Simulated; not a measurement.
# F2S2Y2, a composed functional: a self-consistent calculation at fixed positions

Program: an electronic-structure code (development build), plane waves with its own PAW datasets. The cell is a known structure type with other elements put in, then strained and with its atoms displaced. It was generated, and needn't be a real material.

## Input

Lengths are in Å, energies in eV and positions fractional. Keys for the starting density, mixing and convergence are left out.

```yaml
crystal:
  lattice:
    - [3.754275, 0.013911, -0.028079]
    - [0.013911, 3.792965, 0.009388]
    - [-0.05107, 0.017074, 6.820395]
  atoms:
    - { symbol: F, position: [0.760882, 0.248181, 0.998079] }
    - { symbol: F, position: [0.255009, 0.73726, 0.00127] }
    - { symbol: S, position: [0.261287, 0.254721, 0.647655] }
    - { symbol: S, position: [0.744096, 0.737508, 0.357296] }
    - { symbol: "Y", position: [0.259712, 0.264497, 0.22564] }
    - { symbol: "Y", position: [0.753997, 0.748245, 0.763226] }
kpoints:
  mp_grid: { grid: [5, 5, 3], shift: [0.0, 0.0, 0.5] }
magnetization:
  spin_polarized: false
scf:
  occupations: { method: fermi_dirac }
  lower_state_search: "off"
hamiltonian:
  pseudopotentials: { kind: paw }
  xc: { exchange: rpw86, correlation: lyp }
basis:
  ecutwfc: 420
```

## Result

- Free energy: -11252.2253 eV per cell, -1875.3709 eV per atom (its zero depends on the PAW datasets)
- Energy extrapolated to zero smearing: -11252.2252 eV per cell
- Valence electrons: 48
- k-points at the start of the run: 38
- Spin: not polarised

Electrons near each atom are the smooth valence density's integral over a sphere (radii in Å: F 0.96, S 1.32, Y 1.40). The spheres may overlap, only waves up to 11 Å⁻¹ are summed, and the values aren't ionic charges.

| Atom | Electrons |
|---|---|
| F 1 | 6.74 |
| F 2 | 6.75 |
| S 3 | 5.55 |
| S 4 | 5.55 |
| Y 5 | 8.79 |
| Y 6 | 8.80 |

Long-wave Fourier components of the smooth valence density, as its integral over the cell times exp(-iG·r), in electrons:

| h k l | d, Å | Re | Im |
|---|---|---|---|
| 0 0 1 | 6.820 | 9.10 | 0.20 |
| 0 1 0 | 3.793 | -1.50 | 0.00 |
| 1 0 0 | 3.754 | -0.42 | 0.01 |
| 0 0 2 | 3.410 | -1.67 | -0.71 |
| 0 1 1 | 3.322 | -6.55 | 0.10 |
| 1 0 -1 | 3.310 | 6.91 | -0.91 |
| 0 1 -1 | 3.308 | 6.01 | -1.08 |
| 1 0 1 | 3.268 | -6.08 | -0.08 |
| 1 1 0 | 2.678 | -3.20 | 0.68 |
| 1 -1 0 | 2.658 | 3.19 | 0.77 |
| 1 0 -2 | 2.543 | 6.34 | -0.20 |
| 0 1 2 | 2.542 | -5.40 | -0.03 |
| 0 1 -2 | 2.529 | 5.61 | -0.07 |
| 1 0 2 | 2.505 | -5.36 | 0.12 |

This state isn't known to be the ground state.
